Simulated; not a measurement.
# CeAs, r2SCAN: a self-consistent calculation at fixed positions

Program: an electronic-structure code (development build), plane waves with its own PAW datasets. The cell is a known structure type with other elements put in, then strained and with its atoms displaced. It was generated, and needn't be a real material.

## Input

Lengths are in Å, energies in eV and positions fractional. Keys for the starting density, mixing and convergence are left out.

```yaml
crystal:
  lattice:
    - [0.024004, 3.157687, 3.178934]
    - [3.221712, 0.042828, 3.16011]
    - [3.24971, 3.166861, 0.01483]
  atoms:
    - { symbol: Ce, position: [0.007277, 0.960202, 0.051802] }
    - { symbol: As, position: [0.477601, 0.451425, 0.536136] }
kpoints:
  mp_grid: { grid: [5, 5, 5], shift: [0.0, 0.0, 0.5] }
magnetization:
  spin_polarized: true
scf:
  occupations: { method: gaussian, width: 0.0534 }
hamiltonian:
  pseudopotentials: { kind: paw }
  xc: r2scan
basis:
  ecutwfc: 500
```

## Result

- Free energy: -11457.5706 eV per cell, -5728.7853 eV per atom (its zero depends on the PAW datasets)
- Energy extrapolated to zero smearing: -11457.5706 eV per cell
- Valence electrons: 27
- k-points at the start of the run: 63
- Spin: collinear
- Total spin moment of the cell: about 1.0 μB

Electrons near each atom are the smooth valence density's integral over a sphere (radii in Å: Ce 1.40, As 1.40). The spheres may overlap, only waves up to 11 Å⁻¹ are summed, and the values aren't ionic charges. The spin moments are the program's own, from other spheres that don't overlap.

| Atom | Electrons | Spin moment, μB |
|---|---|---|
| Ce 1 | 9.20 | 1.01 |
| As 2 | 14.13 | -0.04 |

Long-wave Fourier components of the smooth valence density, as the integral over the cell of the density times exp(-iG·r), in electrons:

| h k l | d, Å | Re | Im |
|---|---|---|---|
| 1 1 1 | 3.698 | -5.16 | -3.27 |
| 0 0 1 | 3.674 | -5.42 | 0.63 |
| 1 0 0 | 3.661 | -5.29 | -1.90 |
| 0 1 0 | 3.631 | -5.06 | -1.94 |
| 0 1 1 | 3.223 | 15.7 | 0.45 |
| 1 1 0 | 3.162 | 14.3 | 5.54 |
| 1 0 1 | 3.140 | 15.0 | -2.66 |
| 1 1 2 | 2.268 | 10.3 | -1.15 |
| 1 0 -1 | 2.259 | 9.83 | 3.56 |
| 1 2 1 | 2.256 | 9.35 | 4.30 |
| 2 1 1 | 2.240 | 9.78 | 2.38 |
| 1 -1 0 | 2.231 | 10.1 | -1.98 |
| 0 1 -1 | 2.216 | 8.70 | 5.24 |
| 1 2 2 | 1.946 | -5.15 | -2.31 |

This state isn't known to be the ground state. An open f shell has many self-consistent states, and a run often ends in a higher one.
